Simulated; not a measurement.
# PBO4, RPBE: a self-consistent calculation at fixed positions

Program: an electronic-structure code (development build), plane waves with its own PAW datasets. The cell is a known structure type with other elements put in, at an estimated volume, with no exact symmetry. It was generated, and needn't be a real material.

## Input

Lengths are in Å, energies in eV and positions fractional. Keys for the starting density, mixing and convergence are left out.

```yaml
crystal:
  lattice:
    - [0.00961196, 4.38609132, -0.00071274]
    - [4.36173449, 0.00961196, -0.01936567]
    - [2.20051542, 2.19839717, -3.32459191]
  atoms:
    - { symbol: P, position: [0.99047, 0.990754, 0.999419] }
    - { symbol: B, position: [0.742954, 0.255825, 0.48673] }
    - { symbol: O, position: [0.399202, 0.259633, 0.750249] }
    - { symbol: O, position: [0.725852, 0.13135, 0.265971] }
    - { symbol: O, position: [0.866899, 0.990854, 0.74937] }
    - { symbol: O, position: [0.000938, 0.6105, 0.261994] }
kpoints:
  mp_grid: { grid: [5, 5, 5], shift: [0.0, 0.5, 0.5] }
magnetization:
  spin_polarized: false
scf:
  occupations: { method: fermi_dirac }
  lower_state_search: "off"
hamiltonian:
  pseudopotentials: { kind: paw }
  xc: rpbe
basis:
  ecutwfc: 420
```

## Result

- Free energy: -3195.9920 eV per cell, -532.6653 eV per atom (its zero depends on the PAW datasets)
- Energy extrapolated to zero smearing: -3195.9920 eV per cell
- Valence electrons: 32
- k-points at the start of the run: 63
- Spin: not polarised

Electrons near each atom are the smooth valence density's integral over a sphere (radii in Å: P 1.39, B 1.15, O 0.95). The spheres may overlap, only waves up to 11 Å⁻¹ are summed, and the values aren't ionic charges.

| Atom | Electrons |
|---|---|
| P 1 | 9.46 |
| B 2 | 5.45 |
| O 3 | 6.02 |
| O 4 | 6.05 |
| O 5 | 6.07 |
| O 6 | 6.09 |

Long-wave Fourier components of the smooth valence density, as its integral over the cell times exp(-iG·r), in electrons:

| h k l | d, Å | Re | Im |
|---|---|---|---|
| 0 1 1 | 3.659 | 6.17 | 6.81 |
| 1 0 1 | 3.658 | 6.09 | -6.69 |
| 1 0 0 | 3.657 | 5.55 | 7.19 |
| 0 1 0 | 3.629 | 6.22 | -6.44 |
| 0 0 1 | 3.314 | -0.29 | -0.05 |
| 1 1 1 | 3.099 | -0.53 | 0.55 |
| 1 -1 0 | 3.086 | -0.71 | -0.78 |
| 1 1 2 | 2.271 | 0.57 | -10.6 |
| 1 -1 -1 | 2.265 | 1.84 | -10.7 |
| 1 1 0 | 2.256 | 1.08 | 11.0 |
| 1 -1 1 | 2.252 | 1.69 | 10.6 |
| 2 0 1 | 2.193 | -6.51 | 0.84 |
| 0 2 1 | 2.181 | -6.43 | 0.37 |
| 0 1 2 | 1.978 | -2.05 | 2.82 |

This state isn't known to be the ground state.
